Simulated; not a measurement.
# Cd8N4, a composed functional: a self-consistent calculation at fixed positions

Program: an electronic-structure code (development build), plane waves with its own PAW datasets. The cell is a known structure type with other elements put in, at an estimated volume. It was generated, and needn't be a real material.

## Input

Lengths are in Å, energies in eV and positions fractional. Keys for the starting density, mixing and convergence are left out.

```yaml
crystal:
  lattice:
    - [3.059826, 5.299773, 0.0]
    - [-3.059826, 5.299773, 0.0]
    - [0.0, 0.0, 9.889142]
  atoms:
    - { symbol: Cd, position: [0.8326, 0.8326, 0.25] }
    - { symbol: Cd, position: [0.1674, 0.6652, 0.75] }
    - { symbol: Cd, position: [0.3348, 0.8326, 0.25] }
    - { symbol: Cd, position: [0.1674, 0.1674, 0.75] }
    - { symbol: Cd, position: [0.8326, 0.3348, 0.25] }
    - { symbol: Cd, position: [0.6652, 0.1674, 0.75] }
    - { symbol: "N", position: [0.3333, 0.3334, 0.06016] }
    - { symbol: "N", position: [0.6666, 0.6667, 0.56016] }
    - { symbol: "N", position: [0.3333, 0.3334, 0.43984] }
    - { symbol: "N", position: [0.6667, 0.6667, 0.93984] }
    - { symbol: Cd, position: [0.0, 0.0, 0.0] }
    - { symbol: Cd, position: [0.0, 0.0, 0.5] }
kpoints:
  mp_grid: { grid: [4, 4, 2], shift: [0.0, 0.0, 0.0] }
magnetization:
  spin_polarized: false
scf:
  occupations: { method: fermi_dirac }
  lower_state_search: "off"
hamiltonian:
  pseudopotentials: { kind: paw }
  xc: { exchange: r2scan, correlation: pbe }
basis:
  ecutwfc: 500
```

## Result

- Free energy: -67654.5898 eV per cell, -5637.8825 eV per atom (its zero depends on the PAW datasets)
- Energy extrapolated to zero smearing: -67654.3058 eV per cell
- Valence electrons: 180
- k-points at the start of the run: 14
- Spin: not polarised

Electrons near each atom are the smooth valence density's integral over a sphere (radii in Å: Cd 1.40, N 1.02). The spheres may overlap, only waves up to 11 Å⁻¹ are summed, and the values aren't ionic charges.

| Atom | Electrons |
|---|---|
| Cd 1 | 18.52 |
| Cd 2 | 18.53 |
| Cd 3 | 18.52 |
| Cd 4 | 18.52 |
| Cd 5 | 18.53 |
| Cd 6 | 18.52 |
| N 7 | 4.14 |
| N 8 | 4.14 |
| N 9 | 4.14 |
| N 10 | 4.14 |
| Cd 11 | 18.56 |
| Cd 12 | 18.56 |

Long-wave Fourier components of the smooth valence density, as its integral over the cell times exp(-iG·r), in electrons:

| h k l | d, Å | Re | Im |
|---|---|---|---|
| 0 1 0 | 5.300 | 42.1 | 0.00 |
| 1 1 0 | 5.300 | 42.1 | 0.00 |
| 1 0 0 | 5.300 | 42.1 | 0.00 |
| 0 0 2 | 4.945 | -54.6 | 0.00 |
| 0 1 1 | 4.671 | 23.5 | 0.00 |
| 0 1 -1 | 4.671 | -23.5 | 0.00 |
| 1 1 1 | 4.671 | -23.5 | 0.00 |
| 1 1 -1 | 4.671 | 23.5 | 0.00 |
| 1 0 1 | 4.671 | 23.5 | 0.00 |
| 1 0 -1 | 4.671 | -23.5 | 0.00 |
| 0 1 2 | 3.615 | 9.78 | 0.00 |
| 0 1 -2 | 3.615 | 9.78 | 0.00 |
| 1 1 2 | 3.615 | 9.78 | 0.00 |
| 1 1 -2 | 3.615 | 9.78 | 0.00 |

This state isn't known to be the ground state.
